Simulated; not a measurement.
# La3Br3Ga, PBE: a self-consistent calculation at fixed positions

Program: an electronic-structure code (development build), plane waves with its own PAW datasets. The cell is strained, with displaced atoms. It was generated, and needn't be a real material.

## Input

Lengths are in Å, energies in eV and positions fractional. Keys for the starting density, mixing and convergence are left out.

```yaml
crystal:
  lattice:
    - [6.128185, 0.021805, -0.031404]
    - [0.021805, 6.176287, 0.027149]
    - [-0.031404, 0.027149, 6.087758]
  atoms:
    - { symbol: La, position: [0.488817, 0.486525, 0.008701] }
    - { symbol: La, position: [0.019251, 0.49461, 0.523559] }
    - { symbol: La, position: [0.521567, 0.992328, 0.505799] }
    - { symbol: Br, position: [0.495701, 0.016057, 0.011614] }
    - { symbol: Br, position: [0.011809, 0.482145, 0.993337] }
    - { symbol: Br, position: [0.99693, 0.015028, 0.485974] }
    - { symbol: Ga, position: [0.519163, 0.515657, 0.46512] }
kpoints:
  mp_grid: { grid: [3, 3, 3], shift: [0.5, 0.0, 0.5] }
magnetization:
  spin_polarized: false
scf:
  occupations: { method: fermi_dirac }
  lower_state_search: "off"
hamiltonian:
  pseudopotentials: { kind: paw }
  xc: pbe
basis:
  ecutwfc: 420
```

## Result

- Free energy: -30892.2152 eV per cell, -4413.1736 eV per atom (its zero depends on the PAW datasets)
- Energy extrapolated to zero smearing: -30892.1691 eV per cell
- Valence electrons: 67
- k-points at the start of the run: 14
- Spin: not polarised

Electrons near each atom are the smooth valence density's integral over a sphere (radii in Å: La 1.40, Br 1.40, Ga 1.40). The spheres may overlap, only waves up to 11 Å⁻¹ are summed, and the values aren't ionic charges.

| Atom | Electrons |
|---|---|
| La 1 | 8.25 |
| La 2 | 8.23 |
| La 3 | 8.21 |
| Br 4 | 6.15 |
| Br 5 | 6.17 |
| Br 6 | 6.15 |
| Ga 7 | 12.13 |

Long-wave Fourier components of the smooth valence density, as its integral over the cell times exp(-iG·r), in electrons:

| h k l | d, Å | Re | Im |
|---|---|---|---|
| 0 1 0 | 6.176 | -14.6 | -1.18 |
| 1 0 0 | 6.128 | -14.5 | 0.50 |
| 0 0 1 | 6.087 | -14.2 | -2.20 |
| 1 1 0 | 4.366 | -0.34 | -0.39 |
| 0 1 1 | 4.355 | -0.20 | -1.22 |
| 1 0 -1 | 4.341 | -0.63 | -5.96 |
| 1 -1 0 | 4.335 | 0.27 | 2.65 |
| 0 1 -1 | 4.316 | -0.47 | -3.26 |
| 1 0 1 | 4.296 | 0.16 | 1.13 |
| 1 -1 -1 | 3.554 | -5.30 | 1.79 |
| 1 1 -1 | 3.549 | -4.86 | 6.03 |
| 1 1 1 | 3.546 | -5.85 | -1.10 |
| 1 -1 1 | 3.508 | -5.76 | -5.36 |
| 0 2 0 | 3.088 | 30.4 | -0.94 |

This state isn't known to be the ground state.
